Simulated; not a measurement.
# TiSbO4, HSE06: a self-consistent calculation at fixed positions

Program: an electronic-structure code (development build), plane waves with its own PAW datasets. The cell is a known structure type with other elements put in, at an estimated volume. It was generated, and needn't be a real material.

## Input

Lengths are in Å, energies in eV and positions fractional. Keys for the starting density, mixing and convergence are left out.

```yaml
crystal:
  lattice:
    - [-2.51591137, 2.51591137, 3.40931635]
    - [2.51591137, -2.51591137, 3.40931635]
    - [2.51591137, 2.51591137, -3.40931635]
  atoms:
    - { symbol: Ti, position: [0.0, 0.0, 0.0], spin: 1.0 }
    - { symbol: Sb, position: [0.25, 0.75, 0.5] }
    - { symbol: O, position: [0.389, 0.35, 0.503] }
    - { symbol: O, position: [0.65, 0.153, 0.039] }
    - { symbol: O, position: [0.847, 0.886, 0.497] }
    - { symbol: O, position: [0.114, 0.611, 0.961] }
kpoints:
  mp_grid: { grid: [5, 5, 5], shift: [0, 0, 0] }
magnetization:
  spin_polarized: true
scf:
  occupations: { method: fermi_dirac }
hamiltonian:
  pseudopotentials: { kind: paw }
  xc: hse06
total_charge: 2
basis:
  ecutwfc: 420
```

## Result

- Free energy: -11266.2471 eV per cell, -1877.7078 eV per atom (its zero depends on the PAW datasets)
- Energy extrapolated to zero smearing: -11266.2462 eV per cell
- Valence electrons: 49
- k-points at the start of the run: 21
- Spin: collinear
- Total spin moment of the cell: about -1.0 μB

Electrons near each atom are the smooth valence density's integral over a sphere (radii in Å: Ti 1.40, Sb 1.40, O 0.95). The spheres may overlap, only waves up to 11 Å⁻¹ are summed, and the values aren't ionic charges. The spin moments are the program's own, from other spheres that don't overlap.

| Atom | Electrons | Spin moment, μB |
|---|---|---|
| Ti 1 | 11.09 | 0.04 |
| Sb 2 | 12.74 | 0.01 |
| O 3 | 5.44 | -0.08 |
| O 4 | 5.45 | -0.04 |
| O 5 | 5.33 | -0.78 |
| O 6 | 5.45 | -0.07 |

Long-wave Fourier components of the smooth valence density, as its integral over the cell times exp(-iG·r), in electrons:

| h k l | d, Å | Re | Im |
|---|---|---|---|
| 0 1 0 | 4.049 | 8.18 | 8.62 |
| 0 1 -1 | 4.049 | 8.38 | -8.55 |
| 1 0 0 | 4.049 | 8.10 | -8.84 |
| 1 0 -1 | 4.049 | 8.41 | 8.89 |
| 0 0 1 | 3.558 | -1.83 | -0.04 |
| 1 -1 0 | 3.558 | -2.27 | 0.01 |
| 1 1 -1 | 3.409 | -0.12 | 0.10 |
| 1 -1 1 | 2.516 | -1.19 | -0.02 |
| 1 -1 -1 | 2.516 | -1.28 | 0.00 |
| 0 2 -1 | 2.462 | 13.4 | -14.9 |
| 1 1 0 | 2.462 | 13.4 | 14.9 |
| 1 1 -2 | 2.462 | 13.5 | 14.7 |
| 2 0 -1 | 2.462 | 13.4 | -14.6 |
| 0 1 1 | 2.137 | 3.00 | -7.44 |

This state isn't known to be the ground state. A hybrid can settle in a wrong state on a partly filled d or f shell, so these values are doubtful.
